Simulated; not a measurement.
# B4Gd2Rh6, PBE: a self-consistent calculation at fixed positions

Program: an electronic-structure code (development build), plane waves with its own PAW datasets. The cell is strained, with displaced atoms. It was generated, and needn't be a real material.

## Input

Lengths are in Å, energies in eV and positions fractional. Keys for the starting density, mixing and convergence are left out.

```yaml
crystal:
  lattice:
    - [5.3437, -0.01941, -0.016054]
    - [-2.688659, 4.577506, 0.011697]
    - [-0.018493, 0.004882, 6.166574]
  atoms:
    - { symbol: B, position: [0.332255, 0.702822, 0.002525] }
    - { symbol: B, position: [0.341577, 0.665804, 0.511901] }
    - { symbol: B, position: [0.703655, 0.323283, 0.022744] }
    - { symbol: B, position: [0.68264, 0.349134, 0.524935] }
    - { symbol: Gd, position: [0.976052, 0.018246, 0.013011] }
    - { symbol: Gd, position: [0.999743, 0.986633, 0.519212] }
    - { symbol: Rh, position: [0.532251, 0.030528, 0.243816] }
    - { symbol: Rh, position: [0.448728, 0.010421, 0.741133] }
    - { symbol: Rh, position: [0.519764, 0.536454, 0.23702] }
    - { symbol: Rh, position: [0.528029, 0.51771, 0.748967] }
    - { symbol: Rh, position: [0.993919, 0.519242, 0.247713] }
    - { symbol: Rh, position: [0.002272, 0.513475, 0.789457] }
kpoints:
  mp_grid: { grid: [4, 4, 3], shift: [0.0, 0.0, 0.5] }
magnetization:
  spin_polarized: false
scf:
  occupations: { method: fermi_dirac }
  lower_state_search: "off"
hamiltonian:
  pseudopotentials: { kind: paw }
  xc: pbe
basis:
  ecutwfc: 420
```

## Result

- Free energy: -57697.1170 eV per cell, -4808.0931 eV per atom (its zero depends on the PAW datasets)
- Energy extrapolated to zero smearing: -57696.2789 eV per cell
- Valence electrons: 150
- k-points at the start of the run: 26
- Spin: not polarised

Electrons near each atom are the smooth valence density's integral over a sphere (radii in Å: B 1.15, Gd 1.40, Rh 1.40). The spheres may overlap, only waves up to 11 Å⁻¹ are summed, and the values aren't ionic charges.

| Atom | Electrons |
|---|---|
| B 1 | 3.25 |
| B 2 | 2.95 |
| B 3 | 3.61 |
| B 4 | 3.14 |
| Gd 5 | 16.09 |
| Gd 6 | 16.05 |
| Rh 7 | 16.94 |
| Rh 8 | 16.88 |
| Rh 9 | 16.66 |
| Rh 10 | 16.78 |
| Rh 11 | 16.92 |
| Rh 12 | 16.98 |

Long-wave Fourier components of the smooth valence density, as its integral over the cell times exp(-iG·r), in electrons:

| h k l | d, Å | Re | Im |
|---|---|---|---|
| 0 0 1 | 6.167 | 4.89 | 0.35 |
| 1 -1 0 | 4.627 | -4.25 | -5.04 |
| 1 0 0 | 4.598 | -2.35 | 5.37 |
| 0 1 0 | 4.568 | -3.51 | 3.77 |
| 1 -1 -1 | 3.712 | -9.57 | 2.63 |
| 1 0 -1 | 3.694 | -3.97 | 1.77 |
| 1 -1 1 | 3.691 | 2.83 | 6.20 |
| 1 0 1 | 3.678 | 9.40 | 2.72 |
| 0 1 1 | 3.673 | -3.68 | -1.35 |
| 0 1 -1 | 3.668 | -3.70 | -2.58 |
| 0 0 2 | 3.083 | -37.4 | -4.68 |
| 2 -1 0 | 2.672 | 0.73 | 6.72 |
| 1 -2 0 | 2.654 | 3.92 | -3.45 |
| 1 1 0 | 2.637 | 3.73 | -2.54 |

This state isn't known to be the ground state.
